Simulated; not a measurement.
# EuAg4In8, PBE: a self-consistent calculation at fixed positions

Program: an electronic-structure code (development build), plane waves with its own PAW datasets. The cell is a crystal's, with a point defect. It was generated, and needn't be a real material.

## Input

Lengths are in Å, energies in eV and positions fractional. Keys for the starting density, mixing and convergence are left out.

```yaml
crystal:
  lattice:
    - [-0.018935, 0.032011, 5.686353]
    - [4.872822, -4.902197, 2.799784]
    - [4.841595, 4.852036, -2.832039]
  atoms:
    - { symbol: Eu, position: [0.024193, 0.994307, 0.990452] }
    - { symbol: Ag, position: [0.489661, 0.006576, 0.465737] }
    - { symbol: Ag, position: [0.476141, 0.533368, 0.015019] }
    - { symbol: In, position: [0.983902, 0.016126, 0.5083] }
    - { symbol: Ag, position: [0.983752, 0.483188, 0.97322] }
    - { symbol: In, position: [0.011105, 0.310092, 0.350152] }
    - { symbol: In, position: [0.325615, 0.665861, 0.341014] }
    - { symbol: In, position: [0.981651, 0.657673, 0.65241] }
    - { symbol: In, position: [0.608466, 0.3326, 0.604334] }
    - { symbol: In, position: [0.482618, 0.804641, 0.772438] }
    - { symbol: In, position: [0.287714, 0.212294, 0.782226] }
    - { symbol: In, position: [0.494899, 0.197049, 0.216147] }
    - { symbol: Ag, position: [0.702548, 0.781228, 0.200743] }
kpoints:
  mp_grid: { grid: [4, 3, 3], shift: [0.5, 0.0, 0.5] }
magnetization:
  spin_polarized: false
scf:
  occupations: { method: fermi_dirac }
  lower_state_search: "off"
hamiltonian:
  pseudopotentials: { kind: paw }
  xc: pbe
basis:
  ecutwfc: 420
```

## Result

- Free energy: -83903.4893 eV per cell, -6454.1146 eV per atom (its zero depends on the PAW datasets)
- Energy extrapolated to zero smearing: -83903.0163 eV per cell
- Valence electrons: 197
- k-points at the start of the run: 18
- Spin: not polarised

Electrons near each atom are the smooth valence density's integral over a sphere (radii in Å: Eu 1.40, Ag 1.40, In 1.40). The spheres may overlap, only waves up to 11 Å⁻¹ are summed, and the values aren't ionic charges.

| Atom | Electrons |
|---|---|
| Eu 1 | 14.76 |
| Ag 2 | 18.38 |
| Ag 3 | 18.15 |
| In 4 | 11.80 |
| Ag 5 | 18.11 |
| In 6 | 11.57 |
| In 7 | 11.50 |
| In 8 | 11.49 |
| In 9 | 11.60 |
| In 10 | 11.59 |
| In 11 | 11.63 |
| In 12 | 11.69 |
| Ag 13 | 18.15 |

Long-wave Fourier components of the smooth valence density, as its integral over the cell times exp(-iG·r), in electrons:

| h k l | d, Å | Re | Im |
|---|---|---|---|
| 0 1 0 | 6.929 | 0.97 | 5.24 |
| 0 0 1 | 6.859 | 3.88 | -8.72 |
| 1 0 0 | 4.940 | -12.5 | -1.09 |
| 1 0 -1 | 4.921 | -1.54 | -11.0 |
| 1 1 0 | 4.893 | -15.9 | -5.38 |
| 0 1 -1 | 4.893 | -33.6 | 13.0 |
| 1 1 -1 | 4.893 | 1.73 | -10.1 |
| 0 1 1 | 4.857 | -24.7 | 4.80 |
| 1 -1 0 | 3.496 | 5.46 | 4.66 |
| 1 -1 -1 | 3.482 | 7.78 | 8.60 |
| 1 0 1 | 3.467 | 18.4 | 8.33 |
| 0 2 0 | 3.465 | 7.47 | -5.28 |
| 1 2 -1 | 3.452 | 14.2 | -3.89 |
| 1 0 -2 | 3.448 | -2.99 | -7.49 |

This state isn't known to be the ground state.
